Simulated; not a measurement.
# Cu2O6C2H4, a composed functional: a self-consistent calculation at fixed positions

Program: an electronic-structure code (development build), plane waves with its own PAW datasets. The cell is a slab in vacuum. It was generated, and needn't be a real material.

## Input

Lengths are in Å, energies in eV and positions fractional. Keys for the starting density, mixing and convergence are left out.

```yaml
crystal:
  lattice:
    - [3.215098, 0.0, 0.0]
    - [-1.077918, -7.138027, 0.0]
    - [0.0, 0.0, 13.797492]
  atoms:
    - { symbol: Cu, position: [0.521012, 0.514263, 0.147235] }
    - { symbol: Cu, position: [0.564543, 0.538883, 0.361516] }
    - { symbol: O, position: [0.147438, 0.469027, 0.255581] }
    - { symbol: O, position: [0.895005, 0.566803, 0.041244] }
    - { symbol: O, position: [0.455202, 0.241513, 0.12163] }
    - { symbol: O, position: [0.632198, 0.79924, 0.336907] }
    - { symbol: O, position: [0.600804, 0.788729, 0.175511] }
    - { symbol: O, position: [0.498999, 0.267925, 0.390315] }
    - { symbol: C, position: [0.438578, 0.154921, 0.045158] }
    - { symbol: C, position: [0.625519, 0.874313, 0.255619] }
    - { symbol: H, position: [0.40191, 0.005279, 0.041983] }
    - { symbol: H, position: [0.654711, 0.021595, 0.256841] }
    - { symbol: H, position: [0.092966, 0.345321, 0.256631] }
    - { symbol: H, position: [0.952586, 0.688454, 0.039298] }
kpoints:
  mp_grid: { grid: [6, 3, 1], shift: [0.0, 0.0, 0.0] }
magnetization:
  spin_polarized: false
scf:
  occupations: { method: fermi_dirac, width: 0.0193 }
  lower_state_search: "off"
hamiltonian:
  pseudopotentials: { kind: paw }
  xc: { exchange: r2scan, correlation: pbesol }
basis:
  ecutwfc: 500
```

## Result

- Free energy: -17248.0372 eV per cell, -1232.0027 eV per atom (its zero depends on the PAW datasets)
- Energy extrapolated to zero smearing: -17248.0356 eV per cell
- Valence electrons: 86
- k-points at the start of the run: 10
- Spin: not polarised

Electrons near each atom are the smooth valence density's integral over a sphere (radii in Å: Cu 1.40, O 0.95, C 1.06, H 0.66). The spheres may overlap, only waves up to 11 Å⁻¹ are summed, and the values aren't ionic charges.

| Atom | Electrons |
|---|---|
| Cu 1 | 18.98 |
| Cu 2 | 18.63 |
| O 3 | 5.94 |
| O 4 | 5.90 |
| O 5 | 5.94 |
| O 6 | 6.03 |
| O 7 | 6.00 |
| O 8 | 5.32 |
| C 9 | 4.64 |
| C 10 | 5.64 |
| H 11 | 0.87 |
| H 12 | 0.93 |
| H 13 | 1.31 |
| H 14 | 1.36 |

Long-wave Fourier components of the smooth valence density, as its integral over the cell times exp(-iG·r), in electrons:

| h k l | d, Å | Re | Im |
|---|---|---|---|
| 0 0 1 | 13.797 | 9.28 | -62.1 |
| 0 1 0 | 7.138 | -37.9 | 6.17 |
| 0 0 2 | 6.899 | -13.9 | -3.77 |
| 0 1 1 | 6.340 | 5.10 | 26.5 |
| 0 1 -1 | 6.340 | -9.08 | -29.4 |
| 0 1 2 | 4.961 | 3.31 | -7.35 |
| 0 1 -2 | 4.961 | 8.76 | -8.73 |
| 0 0 3 | 4.599 | 5.95 | -19.7 |
| 0 1 3 | 3.866 | -7.19 | 15.9 |
| 0 1 -3 | 3.866 | 5.03 | -9.58 |
| 0 2 0 | 3.569 | 18.8 | -6.07 |
| 0 2 1 | 3.455 | 3.16 | -19.8 |
| 0 2 -1 | 3.455 | 3.10 | 9.51 |
| 0 0 4 | 3.449 | -28.1 | -3.56 |

This state isn't known to be the ground state.
